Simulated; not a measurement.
# MnInNi2, r2SCAN: a self-consistent calculation at fixed positions

Program: an electronic-structure code (development build), plane waves with its own PAW datasets. The cell matches entry 1538220 of the Crystallography Open Database, at 1.031 times its volume per atom.

## Input

Lengths are in Å, energies in eV and positions fractional. Keys for the starting density, mixing and convergence are left out.

```yaml
crystal:
  lattice:
    - [0.0, 3.0650076, 3.0650076]
    - [3.0650076, 0.0, 3.0650076]
    - [3.0650076, 3.0650076, 0.0]
  atoms:
    - { symbol: Mn, position: [0.5, 0.5, 0.5] }
    - { symbol: In, position: [0.0, 0.0, 0.0] }
    - { symbol: Ni, position: [0.25, 0.25, 0.25] }
    - { symbol: Ni, position: [0.75, 0.75, 0.75] }
kpoints:
  mp_grid: { grid: [5, 5, 5], shift: [0.0, 0.0, 0.0] }
magnetization:
  spin_polarized: false
scf:
  occupations: { method: fermi_dirac, width: 0.0422 }
  lower_state_search: "off"
hamiltonian:
  pseudopotentials: { kind: paw }
  xc: r2scan
basis:
  ecutwfc: 500
```

## Result

- Free energy: -21204.3681 eV per cell, -5301.0920 eV per atom (its zero depends on the PAW datasets)
- Energy extrapolated to zero smearing: -21204.3252 eV per cell
- Valence electrons: 64
- k-points at the start of the run: 10
- Spin: not polarised

Electrons near each atom are the smooth valence density's integral over a sphere (radii in Å: Mn 1.40, In 1.40, Ni 1.38). The spheres may overlap, only waves up to 11 Å⁻¹ are summed, and the values aren't ionic charges.

| Atom | Electrons |
|---|---|
| Mn 1 | 14.37 |
| In 2 | 11.73 |
| Ni 3 | 17.57 |
| Ni 4 | 17.57 |

Long-wave Fourier components of the smooth valence density, as its integral over the cell times exp(-iG·r), in electrons:

| h k l | d, Å | Re | Im |
|---|---|---|---|
| 0 0 1 | 3.539 | -2.76 | 0.00 |
| 0 1 0 | 3.539 | -2.76 | 0.00 |
| 1 0 0 | 3.539 | -2.76 | 0.00 |
| 1 1 1 | 3.539 | -2.76 | 0.00 |
| 0 1 1 | 3.065 | -9.36 | 0.00 |
| 1 0 1 | 3.065 | -9.36 | 0.00 |
| 1 1 0 | 3.065 | -9.36 | 0.00 |
| 0 1 -1 | 2.167 | 35.7 | 0.00 |
| 1 0 -1 | 2.167 | 35.7 | 0.00 |
| 1 1 2 | 2.167 | 35.7 | 0.00 |
| 1 2 1 | 2.167 | 35.7 | 0.00 |
| 1 -1 0 | 2.167 | 35.7 | 0.00 |
| 2 1 1 | 2.167 | 35.7 | 0.00 |
| 0 1 2 | 1.848 | -2.63 | 0.00 |

This state isn't known to be the ground state.
